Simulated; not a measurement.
# S8Al2P2, PBE: a self-consistent calculation at fixed positions

Program: an electronic-structure code (development build), plane waves with its own PAW datasets. The cell is a crystal's, with a point defect. It was generated, and needn't be a real material.

## Input

Lengths are in Å, energies in eV and positions fractional. Keys for the starting density, mixing and convergence are left out.

```yaml
crystal:
  lattice:
    - [5.606038, 0.082141, -0.038502]
    - [0.08302, 5.635338, -0.069637]
    - [-0.062112, -0.111149, 9.153419]
  atoms:
    - { symbol: S, position: [0.505567, 0.031626, 0.489794] }
    - { symbol: S, position: [0.205489, 0.295318, 0.132759] }
    - { symbol: Al, position: [0.806924, 0.699667, 0.136499] }
    - { symbol: S, position: [0.184848, 0.725805, 0.879024] }
    - { symbol: S, position: [0.783255, 0.237297, 0.885257] }
    - { symbol: Al, position: [0.01226, 0.996667, 0.006878] }
    - { symbol: S, position: [0.721165, 0.802317, 0.621744] }
    - { symbol: S, position: [0.258361, 0.189574, 0.617815] }
    - { symbol: S, position: [0.716064, 0.202258, 0.340585] }
    - { symbol: S, position: [0.261208, 0.794913, 0.378089] }
    - { symbol: P, position: [0.998009, 0.496829, 0.988718] }
    - { symbol: P, position: [0.001706, 0.004364, 0.482741] }
kpoints:
  mp_grid: { grid: [3, 3, 2], shift: [0.5, 0.5, 0.5] }
magnetization:
  spin_polarized: false
scf:
  occupations: { method: fermi_dirac }
  lower_state_search: "off"
hamiltonian:
  pseudopotentials: { kind: paw }
  xc: pbe
basis:
  ecutwfc: 420
```

## Result

- Free energy: -9798.3339 eV per cell, -816.5278 eV per atom (its zero depends on the PAW datasets)
- Energy extrapolated to zero smearing: -9798.2594 eV per cell
- Valence electrons: 64
- k-points at the start of the run: 9
- Spin: not polarised

Electrons near each atom are the smooth valence density's integral over a sphere (radii in Å: S 1.32, Al 1.40, P 1.39). The spheres may overlap, only waves up to 11 Å⁻¹ are summed, and the values aren't ionic charges.

| Atom | Electrons |
|---|---|
| S 1 | 5.94 |
| S 2 | 5.44 |
| Al 3 | 2.27 |
| S 4 | 5.60 |
| S 5 | 5.47 |
| Al 6 | 2.77 |
| S 7 | 5.29 |
| S 8 | 5.54 |
| S 9 | 5.35 |
| S 10 | 5.47 |
| P 11 | 5.61 |
| P 12 | 4.88 |

Long-wave Fourier components of the smooth valence density, as the integral over the cell of the density times exp(-iG·r), in electrons:

| h k l | d, Å | Re | Im |
|---|---|---|---|
| 0 0 1 | 9.151 | -4.37 | -0.10 |
| 0 1 0 | 5.632 | 10.0 | -3.78 |
| 1 0 0 | 5.604 | 6.94 | -2.59 |
| 0 1 -1 | 4.849 | -11.1 | -2.19 |
| 1 0 -1 | 4.807 | 11.9 | -1.54 |
| 1 0 1 | 4.751 | 8.63 | 0.03 |
| 0 1 1 | 4.745 | -16.7 | -1.73 |
| 0 0 2 | 4.575 | 10.7 | 3.77 |
| 1 1 0 | 4.032 | -0.70 | 2.31 |
| 1 -1 0 | 3.916 | -6.28 | 0.58 |
| 1 1 -1 | 3.726 | 1.87 | 2.77 |
| 1 1 1 | 3.654 | 2.18 | -1.06 |
| 1 -1 1 | 3.610 | -2.83 | 3.39 |
| 0 1 -2 | 3.594 | 6.07 | -0.31 |

This state isn't known to be the ground state.
